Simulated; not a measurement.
# Cu2Ag2Se2, PBE: a self-consistent calculation at fixed positions

Program: an electronic-structure code (development build), plane waves with its own PAW datasets. The cell is a known structure type with other elements put in, at an estimated volume. It was generated, and needn't be a real material.

## Input

Lengths are in Å, energies in eV and positions fractional. Keys for the starting density, mixing and convergence are left out.

```yaml
crystal:
  lattice:
    - [2.077781, 3.387208, 0.0]
    - [2.077781, -3.387208, 0.0]
    - [0.0, 0.0, -8.156532]
  atoms:
    - { symbol: Cu, position: [0.4328, 0.5672, 0.7514] }
    - { symbol: Cu, position: [0.5672, 0.4328, 0.2514] }
    - { symbol: Ag, position: [0.995, 0.005, 0.5] }
    - { symbol: Ag, position: [0.005, 0.995, 0.0] }
    - { symbol: Se, position: [0.7859, 0.2141, 0.7516] }
    - { symbol: Se, position: [0.2141, 0.7859, 0.2516] }
kpoints:
  mp_grid: { grid: [5, 5, 3], shift: [0.0, 0.0, 0.5] }
magnetization:
  spin_polarized: false
scf:
  occupations: { method: fermi_dirac }
  lower_state_search: "off"
hamiltonian:
  pseudopotentials: { kind: paw }
  xc: pbe
basis:
  ecutwfc: 420
```

## Result

- Free energy: -39369.6860 eV per cell, -6561.6143 eV per atom (its zero depends on the PAW datasets)
- Energy extrapolated to zero smearing: -39369.6839 eV per cell
- Valence electrons: 108
- k-points at the start of the run: 18
- Spin: not polarised

Electrons near each atom are the smooth valence density's integral over a sphere (radii in Å: Cu 1.40, Ag 1.40, Se 1.40). The spheres may overlap, only waves up to 11 Å⁻¹ are summed, and the values aren't ionic charges.

| Atom | Electrons |
|---|---|
| Cu 1 | 18.70 |
| Cu 2 | 18.70 |
| Ag 3 | 18.06 |
| Ag 4 | 18.06 |
| Se 5 | 15.32 |
| Se 6 | 15.32 |

Long-wave Fourier components of the smooth valence density, as the integral over the cell of the density times exp(-iG·r), in electrons:

| h k l | d, Å | Re | Im |
|---|---|---|---|
| 0 0 2 | 4.078 | -28.0 | 1.08 |
| 0 1 0 | 3.542 | 5.00 | 0.00 |
| 1 0 0 | 3.542 | 5.00 | 0.00 |
| 1 -1 0 | 3.387 | 26.6 | 0.00 |
| 0 1 1 | 3.249 | 9.88 | 0.72 |
| 0 1 -1 | 3.249 | -9.88 | 0.72 |
| 1 0 1 | 3.249 | -9.88 | -0.72 |
| 1 0 -1 | 3.249 | 9.88 | -0.72 |
| 1 -1 1 | 3.128 | -31.9 | -1.34 |
| 1 -1 -1 | 3.128 | 31.9 | -1.34 |
| 0 1 2 | 2.674 | 43.7 | -0.36 |
| 0 1 -2 | 2.674 | 43.7 | 0.36 |
| 1 0 2 | 2.674 | 43.7 | -0.36 |
| 1 0 -2 | 2.674 | 43.7 | 0.36 |

This state isn't known to be the ground state.
